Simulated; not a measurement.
# Ni2TbP2, PBE: a self-consistent calculation at fixed positions

Program: an electronic-structure code (development build), plane waves with its own PAW datasets. The cell matches entry 1539029 of the Crystallography Open Database, at 1.034 times its volume per atom.

## Input

Lengths are in Å, energies in eV and positions fractional. Keys for the starting density, mixing and convergence are left out.

```yaml
crystal:
  lattice:
    - [0.0, 3.912304, 0.0]
    - [3.912304, 0.0, 0.0]
    - [1.956152, 1.956152, -4.73252]
  atoms:
    - { symbol: Ni, position: [0.75, 0.25, 0.5] }
    - { symbol: Ni, position: [0.25, 0.75, 0.5] }
    - { symbol: Tb, position: [0.0, 0.0, 0.0] }
    - { symbol: P, position: [0.376, 0.376, 0.248] }
    - { symbol: P, position: [0.624, 0.624, 0.752] }
kpoints:
  mp_grid: { grid: [5, 5, 4], shift: [0.5, 0.5, 0.0] }
magnetization:
  spin_polarized: false
scf:
  occupations: { method: fermi_dirac }
  lower_state_search: "off"
hamiltonian:
  pseudopotentials: { kind: paw }
  xc: pbe
basis:
  ecutwfc: 420
```

## Result

- Free energy: -23134.6684 eV per cell, -4626.9337 eV per atom (its zero depends on the PAW datasets)
- Energy extrapolated to zero smearing: -23134.2555 eV per cell
- Valence electrons: 65
- k-points at the start of the run: 33
- Spin: not polarised

Electrons near each atom are the smooth valence density's integral over a sphere (radii in Å: Ni 1.38, Tb 1.40, P 1.39). The spheres may overlap, only waves up to 11 Å⁻¹ are summed, and the values aren't ionic charges.

| Atom | Electrons |
|---|---|
| Ni 1 | 18.09 |
| Ni 2 | 18.09 |
| Tb 3 | 16.96 |
| P 4 | 4.94 |
| P 5 | 4.94 |

Long-wave Fourier components of the smooth valence density, as its integral over the cell times exp(-iG·r), in electrons:

| h k l | d, Å | Re | Im |
|---|---|---|---|
| 0 0 1 | 4.732 | -16.6 | 0.00 |
| 0 1 0 | 3.616 | 9.74 | 0.00 |
| 0 1 1 | 3.616 | 9.74 | 0.00 |
| 1 0 0 | 3.616 | 9.74 | 0.00 |
| 1 0 1 | 3.616 | 9.74 | 0.00 |
| 1 1 1 | 2.766 | -12.4 | 0.00 |
| 1 -1 0 | 2.766 | -12.4 | 0.00 |
| 0 1 2 | 2.456 | 11.2 | 0.00 |
| 0 1 -1 | 2.456 | 11.2 | 0.00 |
| 1 0 2 | 2.456 | 11.2 | 0.00 |
| 1 0 -1 | 2.456 | 11.2 | 0.00 |
| 1 1 0 | 2.388 | 33.4 | 0.00 |
| 1 1 2 | 2.388 | 33.4 | 0.00 |
| 1 -1 1 | 2.388 | 33.4 | 0.00 |

This state isn't known to be the ground state.
